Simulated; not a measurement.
# Cl2H2Ca2, r2SCAN0: a self-consistent calculation at fixed positions

Program: an electronic-structure code (development build), plane waves with its own PAW datasets. The cell matches entry 1534948 of the Crystallography Open Database, at 1.039 times its volume per atom.

## Input

Lengths are in Å, energies in eV and positions fractional. Keys for the starting density, mixing and convergence are left out.

```yaml
crystal:
  lattice:
    - [3.893142, 0.0, 0.0]
    - [0.0, 3.893142, 0.0]
    - [0.0, 0.0, 6.924405]
  atoms:
    - { symbol: Cl, position: [0.25, 0.25, 0.6495] }
    - { symbol: Cl, position: [0.75, 0.75, 0.3505] }
    - { symbol: H, position: [0.75, 0.25, 0.0] }
    - { symbol: H, position: [0.25, 0.75, 0.0] }
    - { symbol: Ca, position: [0.25, 0.25, 0.1949] }
    - { symbol: Ca, position: [0.75, 0.75, 0.8051] }
kpoints:
  mp_grid: { grid: [3, 3, 2], shift: [0, 0, 0] }
magnetization:
  spin_polarized: false
scf:
  occupations: { method: cold, width: 0.015 }
hamiltonian:
  pseudopotentials: { kind: paw }
  xc: r2scan0
total_charge: -1
basis:
  ecutwfc: 500
```

## Result

The hybrid ran on the mesh above. Its free energy and density were then corrected to a 5×5×3 mesh, by adding the change that an r2SCAN run showed between the two meshes.

- Free energy: -5842.2589 eV per cell, -973.7098 eV per atom (its zero depends on the PAW datasets)
- Valence electrons: 37
- k-points at the start of the run: 6
- Spin: not polarised

Electrons near each atom are the smooth valence density's integral over a sphere (radii in Å: Cl 1.28, H 0.66, Ca 1.40). The spheres may overlap, only waves up to 11 Å⁻¹ are summed, and the values aren't ionic charges.

| Atom | Electrons |
|---|---|
| Cl 1 | 6.33 |
| Cl 2 | 6.33 |
| H 3 | 0.68 |
| H 4 | 0.68 |
| Ca 5 | 8.51 |
| Ca 6 | 8.51 |

Long-wave Fourier components of the smooth valence density, as its integral over the cell times exp(-iG·r), in electrons:

| h k l | d, Å | Re | Im |
|---|---|---|---|
| 0 0 1 | 6.924 | 0.64 | 0.00 |
| 0 0 2 | 3.462 | -10.3 | 0.00 |
| 0 1 1 | 3.394 | -4.91 | 0.00 |
| 0 1 -1 | 3.394 | 4.91 | 0.00 |
| 1 0 1 | 3.394 | -4.91 | 0.00 |
| 1 0 -1 | 3.394 | 4.91 | 0.00 |
| 1 1 0 | 2.753 | -15.1 | 0.00 |
| 1 -1 0 | 2.753 | 15.1 | 0.00 |
| 0 1 2 | 2.587 | -11.5 | 0.00 |
| 0 1 -2 | 2.587 | 11.5 | 0.00 |
| 1 0 2 | 2.587 | -11.5 | 0.00 |
| 1 0 -2 | 2.587 | 11.5 | 0.00 |
| 1 1 1 | 2.558 | 1.32 | 0.00 |
| 1 1 -1 | 2.558 | 1.32 | 0.00 |

This state isn't known to be the ground state.
